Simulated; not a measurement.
# Sn2Cd2S8Li4, r2SCAN: a self-consistent calculation at fixed positions

Program: an electronic-structure code (development build), plane waves with its own PAW datasets. The cell is a crystal's, with a point defect. It was generated, and needn't be a real material.

## Input

Lengths are in Å, energies in eV and positions fractional. Keys for the starting density, mixing and convergence are left out.

```yaml
crystal:
  lattice:
    - [7.927116, -0.012105, -0.021503]
    - [-0.010603, 7.006601, -0.011132]
    - [-0.017538, -0.010366, 6.505486]
  atoms:
    - { symbol: Sn, position: [0.519008, 0.1373, 0.810806] }
    - { symbol: Sn, position: [0.011782, 0.815405, 0.303611] }
    - { symbol: Cd, position: [0.47774, 0.796937, 0.293879] }
    - { symbol: Cd, position: [0.020337, 0.178674, 0.82008] }
    - { symbol: S, position: [0.500471, 0.180044, 0.133673] }
    - { symbol: S, position: [0.992694, 0.826039, 0.659714] }
    - { symbol: S, position: [0.490855, 0.862666, 0.67397] }
    - { symbol: S, position: [0.974747, 0.140362, 0.187584] }
    - { symbol: S, position: [0.236026, 0.358005, 0.675616] }
    - { symbol: S, position: [0.258073, 0.66075, 0.232325] }
    - { symbol: S, position: [0.757181, 0.309196, 0.685137] }
    - { symbol: Li, position: [0.765642, 0.640046, 0.173146] }
    - { symbol: Li, position: [0.220135, 0.304391, 0.295184] }
    - { symbol: Li, position: [0.269564, 0.653957, 0.853305] }
    - { symbol: S, position: [0.774578, 0.303462, 0.30787] }
    - { symbol: Li, position: [0.74562, 0.66048, 0.75] }
kpoints:
  mp_grid: { grid: [3, 3, 3], shift: [0.0, 0.5, 0.0] }
magnetization:
  spin_polarized: false
scf:
  occupations: { method: fermi_dirac }
  lower_state_search: "off"
hamiltonian:
  pseudopotentials: { kind: paw }
  xc: r2scan
basis:
  ecutwfc: 500
```

## Result

- Free energy: -36685.1857 eV per cell, -2292.8241 eV per atom (its zero depends on the PAW datasets)
- Energy extrapolated to zero smearing: -36685.1003 eV per cell
- Valence electrons: 128
- k-points at the start of the run: 14
- Spin: not polarised

Electrons near each atom are the smooth valence density's integral over a sphere (radii in Å: Sn 1.40, Cd 1.40, S 1.32, Li 1.40). The spheres may overlap, only waves up to 11 Å⁻¹ are summed, and the values aren't ionic charges.

| Atom | Electrons |
|---|---|
| Sn 1 | 12.73 |
| Sn 2 | 12.54 |
| Cd 3 | 19.12 |
| Cd 4 | 18.91 |
| S 5 | 5.53 |
| S 6 | 5.42 |
| S 7 | 5.61 |
| S 8 | 5.57 |
| S 9 | 5.36 |
| S 10 | 5.88 |
| S 11 | 5.43 |
| Li 12 | 2.77 |
| Li 13 | 2.73 |
| Li 14 | 2.69 |
| S 15 | 5.31 |
| Li 16 | 2.69 |

Long-wave Fourier components of the smooth valence density, as the integral over the cell of the density times exp(-iG·r), in electrons:

| h k l | d, Å | Re | Im |
|---|---|---|---|
| 1 0 0 | 7.927 | 1.70 | -3.72 |
| 0 1 0 | 7.006 | 22.4 | -2.57 |
| 0 0 1 | 6.505 | -0.09 | -1.50 |
| 1 -1 0 | 5.258 | -8.29 | 14.4 |
| 1 1 0 | 5.242 | 6.49 | -12.4 |
| 1 0 -1 | 5.042 | 4.04 | -9.98 |
| 1 0 1 | 5.016 | -1.05 | 8.42 |
| 0 1 -1 | 4.775 | -32.9 | -21.4 |
| 0 1 1 | 4.760 | 40.3 | -13.0 |
| 1 1 -1 | 4.094 | 0.99 | 6.91 |
| 1 -1 -1 | 4.092 | 1.85 | -4.83 |
| 1 -1 1 | 4.087 | 1.61 | 7.49 |
| 1 1 1 | 4.070 | -1.69 | -8.14 |
| 2 0 0 | 3.963 | 41.2 | -0.14 |

This state isn't known to be the ground state.
